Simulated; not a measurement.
# F6FeHf, PBE: a self-consistent calculation at fixed positions

Program: an electronic-structure code (development build), plane waves with its own PAW datasets. The cell is a known structure type with other elements put in, then strained and with its atoms displaced. It was generated, and needn't be a real material.

## Input

Lengths are in Å, energies in eV and positions fractional. Keys for the starting density, mixing and convergence are left out.

```yaml
crystal:
  lattice:
    - [2.711142, 4.664619, -0.060601]
    - [-2.647051, 4.627615, 0.069514]
    - [-0.135101, -3.092914, 4.718382]
  atoms:
    - { symbol: F, position: [0.355155, 0.181971, 0.274757] }
    - { symbol: F, position: [0.739567, 0.378205, 0.288366] }
    - { symbol: F, position: [0.174365, 0.727256, 0.258047] }
    - { symbol: F, position: [0.651958, 0.81291, 0.733425] }
    - { symbol: F, position: [0.260511, 0.620828, 0.730893] }
    - { symbol: F, position: [0.830567, 0.27062, 0.750633] }
    - { symbol: Fe, position: [0.013834, 0.999561, 0.004352] }
    - { symbol: Hf, position: [0.494883, 0.520481, 0.509352] }
kpoints:
  mp_grid: { grid: [4, 4, 4], shift: [0.0, 0.0, 0.5] }
magnetization:
  spin_polarized: false
scf:
  occupations: { method: fermi_dirac }
  lower_state_search: "off"
hamiltonian:
  pseudopotentials: { kind: paw }
  xc: pbe
basis:
  ecutwfc: 420
```

## Result

- Free energy: -25056.0491 eV per cell, -3132.0061 eV per atom (its zero depends on the PAW datasets)
- Energy extrapolated to zero smearing: -25055.9962 eV per cell
- Valence electrons: 84
- k-points at the start of the run: 32
- Spin: not polarised

Electrons near each atom are the smooth valence density's integral over a sphere (radii in Å: F 0.96, Fe 1.40, Hf 1.40). The spheres may overlap, only waves up to 11 Å⁻¹ are summed, and the values aren't ionic charges.

| Atom | Electrons |
|---|---|
| F 1 | 6.77 |
| F 2 | 6.77 |
| F 3 | 6.85 |
| F 4 | 6.85 |
| F 5 | 6.76 |
| F 6 | 6.79 |
| Fe 7 | 15.17 |
| Hf 8 | 25.68 |

Long-wave Fourier components of the smooth valence density, as its integral over the cell times exp(-iG·r), in electrons:

| h k l | d, Å | Re | Im |
|---|---|---|---|
| 0 0 1 | 4.717 | -12.1 | 1.05 |
| 0 1 0 | 4.440 | -13.3 | 2.69 |
| 1 1 -1 | 4.411 | -9.75 | 0.25 |
| 1 0 0 | 4.379 | -10.0 | -1.73 |
| 1 0 -1 | 3.971 | 42.1 | 0.45 |
| 1 1 0 | 3.888 | 39.3 | -2.98 |
| 0 1 -1 | 3.789 | 40.3 | -0.33 |
| 0 1 1 | 2.867 | 22.1 | -3.21 |
| 1 1 -2 | 2.811 | 20.1 | -1.10 |
| 1 0 1 | 2.765 | 20.7 | -1.54 |
| 2 1 -1 | 2.697 | 14.3 | -2.18 |
| 1 -1 0 | 2.677 | 15.4 | 1.67 |
| 1 2 -1 | 2.665 | 11.5 | -3.64 |
| 1 0 -2 | 2.465 | -2.25 | -2.20 |

This state isn't known to be the ground state.
